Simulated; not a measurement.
# P4Cu2Y2, a composed functional: a self-consistent calculation at fixed positions

Program: an electronic-structure code (development build), plane waves with its own PAW datasets. The cell matches entry 1531280 of the Crystallography Open Database, at 1.027 times its volume per atom.

## Input

Lengths are in Å, energies in eV and positions fractional. Keys for the starting density, mixing and convergence are left out.

```yaml
crystal:
  lattice:
    - [2.668259, 2.697064, 0.0]
    - [2.668259, -2.697064, 0.0]
    - [0.0, 0.0, -9.778994]
  atoms:
    - { symbol: P, position: [0.25, 0.25, 0.0] }
    - { symbol: P, position: [0.75, 0.75, 0.0] }
    - { symbol: Cu, position: [0.25, 0.25, 0.5] }
    - { symbol: Cu, position: [0.75, 0.75, 0.5] }
    - { symbol: "Y", position: [0.25, 0.75, 0.76584] }
    - { symbol: "Y", position: [0.75, 0.25, 0.23416] }
    - { symbol: P, position: [0.25, 0.75, 0.3414] }
    - { symbol: P, position: [0.75, 0.25, 0.6586] }
kpoints:
  mp_grid: { grid: [5, 5, 2], shift: [0.0, 0.0, 0.5] }
magnetization:
  spin_polarized: false
scf:
  occupations: { method: fermi_dirac, width: 0.0795 }
  lower_state_search: "off"
hamiltonian:
  pseudopotentials: { kind: paw }
  xc: { exchange: r2scan, correlation: pbe }
total_charge: -1
basis:
  ecutwfc: 500
```

## Result

- Free energy: -24013.0909 eV per cell, -3001.6364 eV per atom (its zero depends on the PAW datasets)
- Energy extrapolated to zero smearing: -24013.0855 eV per cell
- Valence electrons: 81
- k-points at the start of the run: 9
- Spin: not polarised

Electrons near each atom are the smooth valence density's integral over a sphere (radii in Å: P 1.39, Cu 1.40, Y 1.40). The spheres may overlap, only waves up to 11 Å⁻¹ are summed, and the values aren't ionic charges.

| Atom | Electrons |
|---|---|
| P 1 | 4.52 |
| P 2 | 4.52 |
| Cu 3 | 18.89 |
| Cu 4 | 18.89 |
| Y 5 | 8.95 |
| Y 6 | 8.95 |
| P 7 | 4.86 |
| P 8 | 4.86 |

Long-wave Fourier components of the smooth valence density, as its integral over the cell times exp(-iG·r), in electrons:

| h k l | d, Å | Re | Im |
|---|---|---|---|
| 0 0 1 | 9.779 | -30.7 | 0.00 |
| 0 0 2 | 4.889 | 22.5 | 0.00 |
| 0 1 1 | 3.537 | -8.13 | 0.00 |
| 0 1 -1 | 3.537 | 8.13 | 0.00 |
| 1 0 1 | 3.537 | 8.13 | 0.00 |
| 1 0 -1 | 3.537 | -8.13 | 0.00 |
| 0 0 3 | 3.260 | -25.2 | 0.00 |
| 0 1 2 | 2.997 | -5.42 | 0.00 |
| 0 1 -2 | 2.997 | 5.42 | 0.00 |
| 1 0 2 | 2.997 | 5.42 | 0.00 |
| 1 0 -2 | 2.997 | -5.42 | 0.00 |
| 1 -1 0 | 2.697 | 18.6 | 0.00 |
| 1 1 0 | 2.668 | -18.6 | 0.00 |
| 1 -1 1 | 2.600 | -24.3 | 0.00 |

This state isn't known to be the ground state.
